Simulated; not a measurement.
# YGe2Al2, a composed functional: a self-consistent calculation at fixed positions

Program: an electronic-structure code (development build), plane waves with its own PAW datasets. The cell is strained, with displaced atoms. It was generated, and needn't be a real material.

## Input

Lengths are in Å, energies in eV and positions fractional. Keys for the starting density, mixing and convergence are left out.

```yaml
crystal:
  lattice:
    - [4.217426, -0.042381, 0.014217]
    - [-2.145416, 3.723287, 0.014779]
    - [0.022649, 0.040263, 6.519445]
  atoms:
    - { symbol: "Y", position: [0.98714, 0.998715, 0.002455] }
    - { symbol: Ge, position: [0.333505, 0.674187, 0.264488] }
    - { symbol: Ge, position: [0.668312, 0.325054, 0.746228] }
    - { symbol: Al, position: [0.335155, 0.665695, 0.640174] }
    - { symbol: Al, position: [0.660176, 0.332589, 0.353671] }
kpoints:
  mp_grid: { grid: [5, 5, 3], shift: [0.0, 0.5, 0.0] }
magnetization:
  spin_polarized: false
scf:
  occupations: { method: fermi_dirac, width: 0.0108 }
  lower_state_search: "off"
hamiltonian:
  pseudopotentials: { kind: paw }
  xc: { exchange: r2scan, correlation: pbe }
basis:
  ecutwfc: 500
```

## Result

- Free energy: -13547.3570 eV per cell, -2709.4714 eV per atom (its zero depends on the PAW datasets)
- Energy extrapolated to zero smearing: -13547.3567 eV per cell
- Valence electrons: 45
- k-points at the start of the run: 38
- Spin: not polarised

Electrons near each atom are the smooth valence density's integral over a sphere (radii in Å: Y 1.40, Ge 1.40, Al 1.40). The spheres may overlap, only waves up to 11 Å⁻¹ are summed, and the values aren't ionic charges.

| Atom | Electrons |
|---|---|
| Y 1 | 8.82 |
| Ge 2 | 13.38 |
| Ge 3 | 13.33 |
| Al 4 | 2.20 |
| Al 5 | 2.19 |

Long-wave Fourier components of the smooth valence density, as its integral over the cell times exp(-iG·r), in electrons:

| h k l | d, Å | Re | Im |
|---|---|---|---|
| 0 0 1 | 6.519 | 4.95 | -0.14 |
| 0 1 0 | 3.701 | -4.46 | 0.03 |
| 1 -1 0 | 3.696 | -6.37 | 0.57 |
| 1 0 0 | 3.633 | -5.35 | 0.57 |
| 0 0 2 | 3.260 | -14.9 | 1.18 |
| 0 1 1 | 3.236 | 23.8 | -0.64 |
| 1 -1 1 | 3.215 | 22.7 | -0.43 |
| 1 -1 -1 | 3.215 | -9.50 | 0.07 |
| 0 1 -1 | 3.202 | -10.7 | -0.52 |
| 1 0 1 | 3.190 | -10.2 | 1.09 |
| 1 0 -1 | 3.157 | 23.0 | 1.04 |
| 0 1 2 | 2.461 | 10.1 | -0.47 |
| 1 -1 2 | 2.445 | 11.6 | -0.41 |
| 1 -1 -2 | 2.445 | 14.7 | 1.06 |

This state isn't known to be the ground state.
